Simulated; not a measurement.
# F6PtSi2, r2SCAN: a self-consistent calculation at fixed positions

Program: an electronic-structure code (development build), plane waves with its own PAW datasets. The cell is a known structure type with other elements put in, at an estimated volume. It was generated, and needn't be a real material.

## Input

Lengths are in Å, energies in eV and positions fractional. Keys for the starting density, mixing and convergence are left out.

```yaml
crystal:
  lattice:
    - [5.129685, 0.0, 0.0]
    - [-2.564843, 4.442441, 0.0]
    - [0.0, 0.0, 4.132247]
  atoms:
    - { symbol: F, position: [0.15, 0.85, 0.25] }
    - { symbol: F, position: [0.15, 0.3, 0.25] }
    - { symbol: F, position: [0.7, 0.85, 0.25] }
    - { symbol: F, position: [0.85, 0.15, 0.75] }
    - { symbol: F, position: [0.3, 0.15, 0.75] }
    - { symbol: F, position: [0.85, 0.7, 0.75] }
    - { symbol: Pt, position: [0.0, 0.0, 0.0] }
    - { symbol: Si, position: [0.3333, 0.6667, 0.74] }
    - { symbol: Si, position: [0.6667, 0.3333, 0.26] }
kpoints:
  mp_grid: { grid: [4, 4, 4], shift: [0.0, 0.0, 0.0] }
magnetization:
  spin_polarized: false
scf:
  occupations: { method: cold, width: 0.0219 }
  lower_state_search: "off"
hamiltonian:
  pseudopotentials: { kind: paw }
  xc: r2scan
basis:
  ecutwfc: 500
```

## Result

- Free energy: -18653.5247 eV per cell, -2072.6139 eV per atom (its zero depends on the PAW datasets)
- Energy extrapolated to zero smearing: -18653.5243 eV per cell
- Valence electrons: 68
- k-points at the start of the run: 24
- Spin: not polarised

Electrons near each atom are the smooth valence density's integral over a sphere (radii in Å: F 0.96, Pt 1.40, Si 1.40). The spheres may overlap, only waves up to 11 Å⁻¹ are summed, and the values aren't ionic charges.

| Atom | Electrons |
|---|---|
| F 1 | 7.01 |
| F 2 | 7.01 |
| F 3 | 7.01 |
| F 4 | 7.01 |
| F 5 | 7.01 |
| F 6 | 7.01 |
| Pt 7 | 21.77 |
| Si 8 | 2.63 |
| Si 9 | 2.63 |

Long-wave Fourier components of the smooth valence density, as its integral over the cell times exp(-iG·r), in electrons:

| h k l | d, Å | Re | Im |
|---|---|---|---|
| 1 0 0 | 4.442 | 22.5 | 0.00 |
| 0 1 0 | 4.442 | 22.5 | 0.00 |
| 1 -1 0 | 4.442 | 22.5 | 0.00 |
| 0 0 1 | 4.132 | 13.1 | 0.00 |
| 0 1 1 | 3.026 | 16.4 | 0.00 |
| 0 1 -1 | 3.026 | 5.09 | 0.00 |
| 1 0 1 | 3.026 | 5.09 | 0.00 |
| 1 0 -1 | 3.026 | 16.4 | 0.00 |
| 1 -1 1 | 3.026 | 16.4 | 0.00 |
| 1 -1 -1 | 3.026 | 5.09 | 0.00 |
| 1 1 0 | 2.565 | 1.23 | 0.00 |
| 2 -1 0 | 2.565 | 1.23 | 0.00 |
| 1 -2 0 | 2.565 | 1.23 | 0.00 |
| 2 0 0 | 2.221 | -5.27 | 0.00 |

This state isn't known to be the ground state.
